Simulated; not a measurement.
# YBaFe2O5B, revPBE: a self-consistent calculation at fixed positions

Program: an electronic-structure code (development build), plane waves with its own PAW datasets. The cell is a crystal's, with a point defect. It was generated, and needn't be a real material.

## Input

Lengths are in Å, energies in eV and positions fractional. Keys for the starting density, mixing and convergence are left out.

```yaml
crystal:
  lattice:
    - [4.049106, -0.029845, -0.062661]
    - [-0.029734, 3.99077, -0.090203]
    - [-0.120614, -0.174279, 7.817583]
  atoms:
    - { symbol: "Y", position: [0.98984, 0.99228, 0.498489] }
    - { symbol: Ba, position: [0.99951, 0.995591, 0.992264] }
    - { symbol: Fe, position: [0.496856, 0.497267, 0.256889] }
    - { symbol: Fe, position: [0.489868, 0.49862, 0.736542] }
    - { symbol: O, position: [0.488896, 0.498414, 0.002817] }
    - { symbol: O, position: [0.497977, 0.995438, 0.31395] }
    - { symbol: O, position: [0.502058, 0.000873, 0.687482] }
    - { symbol: O, position: [0.007942, 0.503627, 0.318078] }
    - { symbol: O, position: [0.995748, 0.496251, 0.685644] }
    - { symbol: B, position: [0.312555, 0.508009, 0.489323] }
kpoints:
  mp_grid: { grid: [5, 5, 3], shift: [0.5, 0.0, 0.0] }
magnetization:
  spin_polarized: false
scf:
  occupations: { method: fermi_dirac }
  lower_state_search: "off"
hamiltonian:
  pseudopotentials: { kind: paw }
  xc: revpbe
basis:
  ecutwfc: 420
```

## Result

- Free energy: -21778.8394 eV per cell, -2177.8839 eV per atom (its zero depends on the PAW datasets)
- Energy extrapolated to zero smearing: -21778.6844 eV per cell
- Valence electrons: 86
- k-points at the start of the run: 38
- Spin: not polarised

Electrons near each atom are the smooth valence density's integral over a sphere (radii in Å: Y 1.40, Ba 1.40, Fe 1.40, O 0.95, B 1.15). The spheres may overlap, only waves up to 11 Å⁻¹ are summed, and the values aren't ionic charges.

| Atom | Electrons |
|---|---|
| Y 1 | 8.94 |
| Ba 2 | 7.36 |
| Fe 3 | 16.14 |
| Fe 4 | 16.04 |
| O 5 | 5.62 |
| O 6 | 5.62 |
| O 7 | 5.62 |
| O 8 | 5.66 |
| O 9 | 5.63 |
| B 10 | 2.89 |

Long-wave Fourier components of the smooth valence density, as its integral over the cell times exp(-iG·r), in electrons:

| h k l | d, Å | Re | Im |
|---|---|---|---|
| 0 0 1 | 7.809 | -9.23 | 0.10 |
| 1 0 0 | 4.047 | -20.0 | -2.86 |
| 0 1 0 | 3.987 | -20.8 | 0.30 |
| 0 0 2 | 3.904 | -20.6 | -0.16 |
| 1 0 -1 | 3.640 | -4.44 | 0.48 |
| 0 1 -1 | 3.618 | -3.52 | -0.69 |
| 1 0 1 | 3.548 | -4.47 | 1.33 |
| 0 1 1 | 3.488 | -3.03 | 0.00 |
| 1 -1 0 | 2.863 | 17.8 | 2.24 |
| 1 0 -2 | 2.855 | 25.0 | -1.50 |
| 0 1 -2 | 2.855 | 24.4 | -0.67 |
| 1 1 0 | 2.818 | 17.6 | 3.26 |
| 1 0 2 | 2.767 | 24.9 | 1.37 |
| 0 1 2 | 2.729 | 22.9 | 1.71 |

This state isn't known to be the ground state.
